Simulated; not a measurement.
# C3H6, a composed functional: a self-consistent calculation at fixed positions

Program: an electronic-structure code (development build), plane waves with its own PAW datasets. The system is an isolated atom, molecule or cluster in a periodic box.

## Input

Lengths are in Å, energies in eV and positions fractional. Keys for the starting density, mixing and convergence are left out.

```yaml
crystal:
  lattice:
    - [10.609792, 0.0, 0.0]
    - [0.0, 10.414647, 0.0]
    - [0.0, 0.0, 11.354569]
  atoms:
    - { symbol: C, position: [0.44860436, 0.541104113, 0.519692223] }
    - { symbol: C, position: [0.555666282, 0.535310223, 0.429184091] }
    - { symbol: C, position: [0.438425434, 0.45446125, 0.595285729] }
    - { symbol: H, position: [0.385175498, 0.618586485, 0.511178261] }
    - { symbol: H, position: [0.636768425, 0.482644581, 0.462467217] }
    - { symbol: H, position: [0.525088334, 0.494946289, 0.339406222] }
    - { symbol: H, position: [0.585022738, 0.629962351, 0.404639514] }
    - { symbol: H, position: [0.512360234, 0.370037649, 0.593784906] }
    - { symbol: H, position: [0.363231575, 0.445122583, 0.660593778] }
kpoints:
  mp_grid: { grid: [1, 1, 1], shift: [0.0, 0.0, 0.0] }
magnetization:
  spin_polarized: false
scf:
  occupations: { method: fermi_dirac, width: 0.0133 }
  lower_state_search: "off"
hamiltonian:
  pseudopotentials: { kind: paw }
  xc: { exchange: { rpbe: 0.15, pbe: 0.85 }, correlation: pbe }
basis:
  ecutwfc: 420
```

## Result

- Free energy: -848.9549 eV per cell, -94.3283 eV per atom (its zero depends on the PAW datasets)
- Energy extrapolated to zero smearing: -848.9549 eV per cell
- Valence electrons: 18
- k-points at the start of the run: 1
- Spin: not polarised

Electrons near each atom are the smooth valence density's integral over a sphere (radii in Å: C 1.06, H 0.66). The spheres may overlap, only waves up to 11 Å⁻¹ are summed, and the values aren't ionic charges.

| Atom | Electrons |
|---|---|
| C 1 | 4.81 |
| C 2 | 4.58 |
| C 3 | 4.68 |
| H 4 | 0.92 |
| H 5 | 0.88 |
| H 6 | 0.81 |
| H 7 | 0.91 |
| H 8 | 0.78 |
| H 9 | 0.87 |

Long-wave Fourier components of the smooth valence density, as its integral over the cell times exp(-iG·r), in electrons:

| h k l | d, Å | Re | Im |
|---|---|---|---|
| 0 0 1 | 11.355 | -15.0 | 0.84 |
| 1 0 0 | 10.610 | -15.5 | -1.27 |
| 0 1 0 | 10.415 | -16.0 | 0.92 |
| 1 0 1 | 7.752 | 15.6 | 0.35 |
| 1 0 -1 | 7.752 | 10.4 | 1.58 |
| 0 1 1 | 7.675 | 15.0 | -1.80 |
| 0 1 -1 | 7.675 | 11.6 | -0.44 |
| 1 1 0 | 7.432 | 13.3 | 0.35 |
| 1 -1 0 | 7.432 | 14.2 | 1.88 |
| 1 1 1 | 6.219 | -15.1 | 0.53 |
| 1 1 -1 | 6.219 | -7.50 | -0.33 |
| 1 -1 1 | 6.219 | -12.6 | -1.26 |
| 1 -1 -1 | 6.219 | -10.9 | -2.25 |
| 0 0 2 | 5.677 | 8.31 | -1.09 |

This state isn't known to be the ground state.
